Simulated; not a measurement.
# In2Sm2Ag4, PBE +U: a self-consistent calculation at fixed positions

Program: an electronic-structure code (development build), plane waves with its own PAW datasets. The cell is strained, with displaced atoms. It was generated, and needn't be a real material.

## Input

Lengths are in Å, energies in eV and positions fractional. Keys for the starting density, mixing and convergence are left out.

```yaml
crystal:
  lattice:
    - [-3.511455, 0.016093, 3.576246]
    - [3.474526, 0.003721, 3.539317]
    - [-0.012372, 6.936795, 0.019814]
  atoms:
    - { symbol: In, position: [0.986536, 0.998287, 0.001377] }
    - { symbol: In, position: [0.50259, 0.504083, 0.491424] }
    - { symbol: Sm, position: [0.010098, 0.971764, 0.516757], spin: 5.0 }
    - { symbol: Sm, position: [0.49138, 0.531796, 0.999306], spin: -5.0 }
    - { symbol: Ag, position: [0.005407, 0.504014, 0.244621] }
    - { symbol: Ag, position: [0.504573, 0.005134, 0.75394] }
    - { symbol: Ag, position: [0.998329, 0.501747, 0.744168] }
    - { symbol: Ag, position: [0.503245, 0.003034, 0.2466] }
kpoints:
  mp_grid: { grid: [4, 4, 3], shift: [0.5, 0.0, 0.0] }
magnetization:
  spin_polarized: true
scf:
  occupations: { method: fermi_dirac, width: 0.0504 }
hamiltonian:
  pseudopotentials: { kind: paw }
  xc: pbe
  hubbard:
    projectors: all-electron-ortho-atomic
    sites: [{ species: Sm, l: f, u_eff: 7.22 }]
basis:
  ecutwfc: 420
```

## Result

- Free energy: -58047.2019 eV per cell, -7255.9002 eV per atom (its zero depends on the PAW datasets)
- Energy extrapolated to zero smearing: -58047.1823 eV per cell
- Valence electrons: 134
- k-points at the start of the run: 24
- Spin: collinear
- Total spin moment of the cell: about 0.0 μB

Electrons near each atom are the smooth valence density's integral over a sphere (radii in Å: In 1.40, Sm 1.40, Ag 1.40). The spheres may overlap, only waves up to 11 Å⁻¹ are summed, and the values aren't ionic charges. The spin moments are the program's own, from other spheres that don't overlap.

| Atom | Electrons | Spin moment, μB |
|---|---|---|
| In 1 | 11.48 | 0.02 |
| In 2 | 11.47 | -0.02 |
| Sm 3 | 13.96 | 5.83 |
| Sm 4 | 13.96 | -5.85 |
| Ag 5 | 18.11 | 0.00 |
| Ag 6 | 18.13 | 0.00 |
| Ag 7 | 18.13 | 0.01 |
| Ag 8 | 18.11 | -0.01 |

Long-wave Fourier components of the smooth valence density, as its integral over the cell times exp(-iG·r), in electrons:

| h k l | d, Å | Re | Im |
|---|---|---|---|
| 0 0 1 | 6.937 | 0.85 | 0.80 |
| 1 0 0 | 5.011 | -0.05 | -0.01 |
| 0 1 0 | 4.959 | 0.05 | 4.82 |
| 1 0 1 | 4.074 | -4.93 | 2.30 |
| 1 0 -1 | 4.050 | -3.50 | -0.82 |
| 0 1 1 | 4.037 | -2.13 | 1.63 |
| 0 1 -1 | 4.031 | -2.53 | -1.42 |
| 1 1 0 | 3.558 | -18.8 | 2.40 |
| 1 -1 0 | 3.493 | -19.2 | 0.63 |
| 0 0 2 | 3.468 | -18.7 | -3.11 |
| 1 1 1 | 3.173 | -0.20 | -0.73 |
| 1 1 -1 | 3.158 | -0.94 | -1.75 |
| 1 -1 1 | 3.124 | 0.14 | 5.48 |
| 1 -1 -1 | 3.115 | -1.23 | 4.47 |

This state isn't known to be the ground state. An open f shell has many self-consistent states, and a run often ends in a higher one.
